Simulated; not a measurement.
# Sn4Lu4Ag4, LDA: a self-consistent calculation at fixed positions

Program: an electronic-structure code (development build), plane waves with its own PAW datasets. The cell is disordered. It was generated, and needn't be a real material.

## Input

Lengths are in Å, energies in eV and positions fractional. Keys for the starting density, mixing and convergence are left out.

```yaml
crystal:
  lattice:
    - [6.453348, -0.123245, -1.026488]
    - [0.480805, 7.131214, 0.153982]
    - [-1.14259, -0.613758, 6.715389]
  atoms:
    - { symbol: Sn, position: [0.875797, 0.566774, 0.61399] }
    - { symbol: Sn, position: [0.630219, 0.281875, 0.385342] }
    - { symbol: Sn, position: [0.781126, 0.541633, 0.199196] }
    - { symbol: Sn, position: [0.193133, 0.470077, 0.445639] }
    - { symbol: Lu, position: [0.780216, 0.262375, 0.847491] }
    - { symbol: Lu, position: [0.272954, 0.131317, 0.698631] }
    - { symbol: Lu, position: [0.407187, 0.682867, 0.852822] }
    - { symbol: Lu, position: [0.921705, 0.833489, 0.980631] }
    - { symbol: Ag, position: [0.531431, 0.844689, 0.510072] }
    - { symbol: Ag, position: [0.241373, 0.392209, 0.063618] }
    - { symbol: Ag, position: [0.915518, 0.882598, 0.42335] }
    - { symbol: Ag, position: [0.358552, 0.01735, 0.139265] }
kpoints:
  mp_grid: { grid: [3, 3, 3], shift: [0.0, 0.0, 0.5] }
magnetization:
  spin_polarized: false
scf:
  occupations: { method: fermi_dirac }
  lower_state_search: "off"
hamiltonian:
  pseudopotentials: { kind: paw }
  xc: lda
basis:
  ecutwfc: 420
```

## Result

- Free energy: -111320.3249 eV per cell, -9276.6937 eV per atom (its zero depends on the PAW datasets)
- Energy extrapolated to zero smearing: -111320.1804 eV per cell
- Valence electrons: 232
- k-points at the start of the run: 14
- Spin: not polarised

Electrons near each atom are the smooth valence density's integral over a sphere (radii in Å: Sn 1.40, Lu 1.40, Ag 1.40). The spheres may overlap, only waves up to 11 Å⁻¹ are summed, and the values aren't ionic charges.

| Atom | Electrons |
|---|---|
| Sn 1 | 12.57 |
| Sn 2 | 12.38 |
| Sn 3 | 12.60 |
| Sn 4 | 12.44 |
| Lu 5 | 22.88 |
| Lu 6 | 22.79 |
| Lu 7 | 22.83 |
| Lu 8 | 22.82 |
| Ag 9 | 18.05 |
| Ag 10 | 18.12 |
| Ag 11 | 18.09 |
| Ag 12 | 18.10 |

Long-wave Fourier components of the smooth valence density, as the integral over the cell of the density times exp(-iG·r), in electrons:

| h k l | d, Å | Re | Im |
|---|---|---|---|
| 0 1 0 | 7.125 | 4.33 | 8.28 |
| 0 0 1 | 6.470 | 10.3 | 18.1 |
| 1 0 0 | 6.196 | -2.96 | -2.51 |
| 1 0 -1 | 5.407 | -0.16 | -6.19 |
| 0 1 -1 | 4.964 | -10.0 | -6.04 |
| 1 1 0 | 4.723 | -18.7 | -1.62 |
| 0 1 1 | 4.633 | 0.20 | -0.37 |
| 1 -1 0 | 4.630 | 5.40 | -12.4 |
| 1 1 -1 | 4.472 | -3.09 | -14.9 |
| 1 -1 -1 | 4.159 | 18.7 | 8.10 |
| 1 0 1 | 3.902 | 10.4 | -14.0 |
| 0 2 0 | 3.562 | -14.4 | 19.8 |
| 1 -1 1 | 3.466 | -9.38 | -6.95 |
| 1 1 1 | 3.381 | 42.4 | 18.6 |

This state isn't known to be the ground state.
